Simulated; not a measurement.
# Ba2Fe4Se6, revPBE: a self-consistent calculation at fixed positions

Program: an electronic-structure code (development build), plane waves with its own PAW datasets. The cell is a known structure type with other elements put in, at an estimated volume. It was generated, and needn't be a real material.

## Input

Lengths are in Å, energies in eV and positions fractional. Keys for the starting density, mixing and convergence are left out.

```yaml
crystal:
  lattice:
    - [4.592528, 5.86595, 0.0]
    - [4.592528, -5.86595, 0.0]
    - [0.0, 0.0, -5.527661]
  atoms:
    - { symbol: Ba, position: [0.6859, 0.3141, 0.75] }
    - { symbol: Ba, position: [0.3141, 0.6859, 0.25] }
    - { symbol: Fe, position: [0.8464, 0.8464, 0.0] }
    - { symbol: Fe, position: [0.1536, 0.1536, 0.5] }
    - { symbol: Fe, position: [0.1536, 0.1536, 0.0] }
    - { symbol: Fe, position: [0.8464, 0.8464, 0.5] }
    - { symbol: Se, position: [0.5842, 0.8306, 0.75] }
    - { symbol: Se, position: [0.4158, 0.1694, 0.25] }
    - { symbol: Se, position: [0.8306, 0.5842, 0.25] }
    - { symbol: Se, position: [0.1694, 0.4158, 0.75] }
    - { symbol: Se, position: [0.1147, 0.8853, 0.75] }
    - { symbol: Se, position: [0.8853, 0.1147, 0.25] }
kpoints:
  mp_grid: { grid: [3, 3, 3], shift: [0.0, 0.0, 0.5] }
magnetization:
  spin_polarized: false
scf:
  occupations: { method: gaussian, width: 0.296 }
  lower_state_search: "off"
hamiltonian:
  pseudopotentials: { kind: paw }
  xc: revpbe
basis:
  ecutwfc: 420
```

## Result

- Free energy: -62697.2921 eV per cell, -5224.7743 eV per atom (its zero depends on the PAW datasets)
- Energy extrapolated to zero smearing: -62697.0318 eV per cell
- Valence electrons: 180
- k-points at the start of the run: 8
- Spin: not polarised

Electrons near each atom are the smooth valence density's integral over a sphere (radii in Å: Ba 1.40, Fe 1.40, Se 1.40). The spheres may overlap, only waves up to 11 Å⁻¹ are summed, and the values aren't ionic charges.

| Atom | Electrons |
|---|---|
| Ba 1 | 7.29 |
| Ba 2 | 7.29 |
| Fe 3 | 15.79 |
| Fe 4 | 15.79 |
| Fe 5 | 15.79 |
| Fe 6 | 15.79 |
| Se 7 | 15.09 |
| Se 8 | 15.09 |
| Se 9 | 15.09 |
| Se 10 | 15.09 |
| Se 11 | 15.21 |
| Se 12 | 15.21 |

Long-wave Fourier components of the smooth valence density, as its integral over the cell times exp(-iG·r), in electrons:

| h k l | d, Å | Re | Im |
|---|---|---|---|
| 0 1 0 | 7.232 | 38.9 | 0.00 |
| 1 0 0 | 7.232 | 38.9 | 0.00 |
| 1 -1 0 | 5.866 | 53.1 | 0.00 |
| 1 1 0 | 4.593 | -27.0 | 0.00 |
| 0 1 1 | 4.392 | -16.7 | 0.00 |
| 0 1 -1 | 4.392 | 16.7 | 0.00 |
| 1 0 1 | 4.392 | 16.7 | 0.00 |
| 1 0 -1 | 4.392 | -16.7 | 0.00 |
| 1 -1 1 | 4.023 | -18.4 | 0.00 |
| 1 -1 -1 | 4.023 | 18.4 | 0.00 |
| 0 2 0 | 3.616 | -21.7 | 0.00 |
| 2 0 0 | 3.616 | -21.7 | 0.00 |
| 1 -2 0 | 3.598 | 32.2 | 0.00 |
| 2 -1 0 | 3.598 | 32.2 | 0.00 |

This state isn't known to be the ground state.
